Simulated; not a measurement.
# Ti2F10Ca2, a composed functional: a self-consistent calculation at fixed positions

Program: an electronic-structure code (development build), plane waves with its own PAW datasets. The cell is disordered. It was generated, and needn't be a real material.

## Input

Lengths are in Å, energies in eV and positions fractional. Keys for the starting density, mixing and convergence are left out.

```yaml
crystal:
  lattice:
    - [5.455138, 0.767032, 0.574768]
    - [-0.366419, 6.499959, 0.495011]
    - [0.048858, -0.274896, 5.973397]
  atoms:
    - { symbol: Ti, position: [0.262701, 0.371686, 0.589443] }
    - { symbol: Ti, position: [0.52193, 0.702702, 0.025736] }
    - { symbol: F, position: [0.760485, 0.500504, 0.314037] }
    - { symbol: F, position: [0.063762, 0.777668, 0.362114] }
    - { symbol: F, position: [0.407268, 0.193898, 0.029289] }
    - { symbol: F, position: [0.671842, 0.33929, 0.957705] }
    - { symbol: F, position: [0.022947, 0.509777, 0.097169] }
    - { symbol: F, position: [0.88378, 0.255247, 0.43232] }
    - { symbol: F, position: [0.704674, 0.448682, 0.632897] }
    - { symbol: F, position: [0.914407, 0.762243, 0.651512] }
    - { symbol: F, position: [0.580936, 0.261964, 0.259826] }
    - { symbol: F, position: [0.130641, 0.660434, 0.848556] }
    - { symbol: Ca, position: [0.989794, 0.026049, 0.007735] }
    - { symbol: Ca, position: [0.472246, 0.884606, 0.523523] }
kpoints:
  mp_grid: { grid: [4, 3, 3], shift: [0.5, 0.0, 0.5] }
magnetization:
  spin_polarized: false
scf:
  occupations: { method: cold, width: 0.0439 }
  lower_state_search: "off"
hamiltonian:
  pseudopotentials: { kind: paw }
  xc:
    exchange: { pbe: { weight: 1.0, kappa: 0.673, mu: 0.1644 } }
    correlation: lda
basis:
  ecutwfc: 420
```

## Result

- Free energy: -16758.0850 eV per cell, -1197.0061 eV per atom (its zero depends on the PAW datasets)
- Energy extrapolated to zero smearing: -16758.0864 eV per cell
- Valence electrons: 114
- k-points at the start of the run: 18
- Spin: not polarised

Electrons near each atom are the smooth valence density's integral over a sphere (radii in Å: Ti 1.40, F 0.96, Ca 1.40). The spheres may overlap, only waves up to 11 Å⁻¹ are summed, and the values aren't ionic charges.

| Atom | Electrons |
|---|---|
| Ti 1 | 10.16 |
| Ti 2 | 10.28 |
| F 3 | 6.55 |
| F 4 | 6.61 |
| F 5 | 6.61 |
| F 6 | 6.63 |
| F 7 | 6.55 |
| F 8 | 6.61 |
| F 9 | 6.57 |
| F 10 | 6.64 |
| F 11 | 6.61 |
| F 12 | 6.64 |
| Ca 13 | 8.23 |
| Ca 14 | 8.30 |

Long-wave Fourier components of the smooth valence density, as its integral over the cell times exp(-iG·r), in electrons:

| h k l | d, Å | Re | Im |
|---|---|---|---|
| 0 1 0 | 6.501 | -19.2 | -1.51 |
| 0 0 1 | 5.945 | 1.99 | -3.58 |
| 1 0 0 | 5.487 | 1.49 | 8.36 |
| 0 1 1 | 4.432 | -5.62 | -1.10 |
| 1 1 0 | 4.387 | 6.01 | 2.00 |
| 0 1 -1 | 4.344 | 9.13 | 1.64 |
| 1 0 1 | 4.257 | 3.12 | -0.44 |
| 1 -1 0 | 4.022 | -7.80 | -18.1 |
| 1 0 -1 | 3.840 | -11.9 | -3.53 |
| 1 1 1 | 3.704 | 0.56 | -1.97 |
| 1 -1 1 | 3.434 | -2.71 | 6.78 |
| 1 1 -1 | 3.378 | 12.4 | 4.99 |
| 0 2 0 | 3.251 | -16.2 | 10.1 |
| 1 -1 -1 | 3.238 | 7.54 | -7.77 |

This state isn't known to be the ground state.
